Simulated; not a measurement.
# MnN, a composed functional +U: a self-consistent calculation at fixed positions

Program: an electronic-structure code (development build), plane waves with its own PAW datasets. The cell is a crystal's, with a point defect. It was generated, and needn't be a real material.

## Input

Lengths are in Å, energies in eV and positions fractional. Keys for the starting density, mixing and convergence are left out.

```yaml
crystal:
  lattice:
    - [-0.070447, 2.281878, 2.272236]
    - [2.132264, 0.053396, 2.148393]
    - [2.211955, 2.237725, -0.026294]
  atoms:
    - { symbol: Mn, position: [0.056631, 0.943767, 0.016014] }
    - { symbol: "N", position: [0.227795, 0.206488, 0.250732] }
kpoints:
  mp_grid: { grid: [7, 7, 7], shift: [0.5, 0.5, 0.0] }
magnetization:
  spin_polarized: true
scf:
  occupations: { method: gaussian, width: 0.0282 }
hamiltonian:
  pseudopotentials: { kind: paw }
  xc:
    exchange: { pbe: { weight: 1.0, kappa: 0.69, mu: 0.1042 } }
    correlation: { pbe: { weight: 1.0, beta: 0.0786 } }
  hubbard:
    projectors: all-electron-ortho-atomic
    sites: [{ species: Mn, l: d, u_eff: 3.4 }]
basis:
  ecutwfc: 420
```

## Result

- Free energy: -4227.6148 eV per cell, -2113.8074 eV per atom (its zero depends on the PAW datasets)
- Energy extrapolated to zero smearing: -4227.6146 eV per cell
- Valence electrons: 20
- k-points at the start of the run: 172
- Spin: collinear
- Total spin moment of the cell: about 3.6 μB

Electrons near each atom are the smooth valence density's integral over a sphere (radii in Å: Mn 1.40, N 1.02). The spheres may overlap, only waves up to 11 Å⁻¹ are summed, and the values aren't ionic charges. The spin moments are the program's own, from other spheres that don't overlap.

| Atom | Electrons | Spin moment, μB |
|---|---|---|
| Mn 1 | 15.52 | 2.85 |
| N 2 | 5.12 | -0.16 |

Eigenvalues of the Hubbard occupation matrices (spin up; spin down):

- Mn 1 3d: 0.81 0.84 0.91 0.96 0.97; 0.07 0.09 0.16 0.23 0.31

Long-wave Fourier components of the smooth valence density, as its integral over the cell times exp(-iG·r), in electrons:

| h k l | d, Å | Re | Im |
|---|---|---|---|
| 1 0 0 | 2.656 | 9.35 | -6.36 |
| 0 0 1 | 2.587 | 9.28 | -3.93 |
| 1 1 1 | 2.545 | 7.97 | 1.73 |
| 0 1 0 | 2.465 | 9.20 | 0.40 |
| 1 0 1 | 2.232 | 5.01 | -4.02 |
| 1 1 0 | 2.218 | 6.03 | -1.01 |
| 0 1 1 | 2.204 | 5.62 | 1.41 |
| 1 0 -1 | 1.619 | 6.95 | -1.29 |
| 2 1 1 | 1.609 | 6.25 | -1.87 |
| 1 1 2 | 1.573 | 6.54 | -0.64 |
| 1 -1 0 | 1.563 | 5.40 | -3.76 |
| 0 1 -1 | 1.540 | 5.96 | 2.67 |
| 1 2 1 | 1.513 | 5.91 | 1.97 |
| 2 1 0 | 1.379 | 3.78 | -0.93 |

This state isn't known to be the ground state.
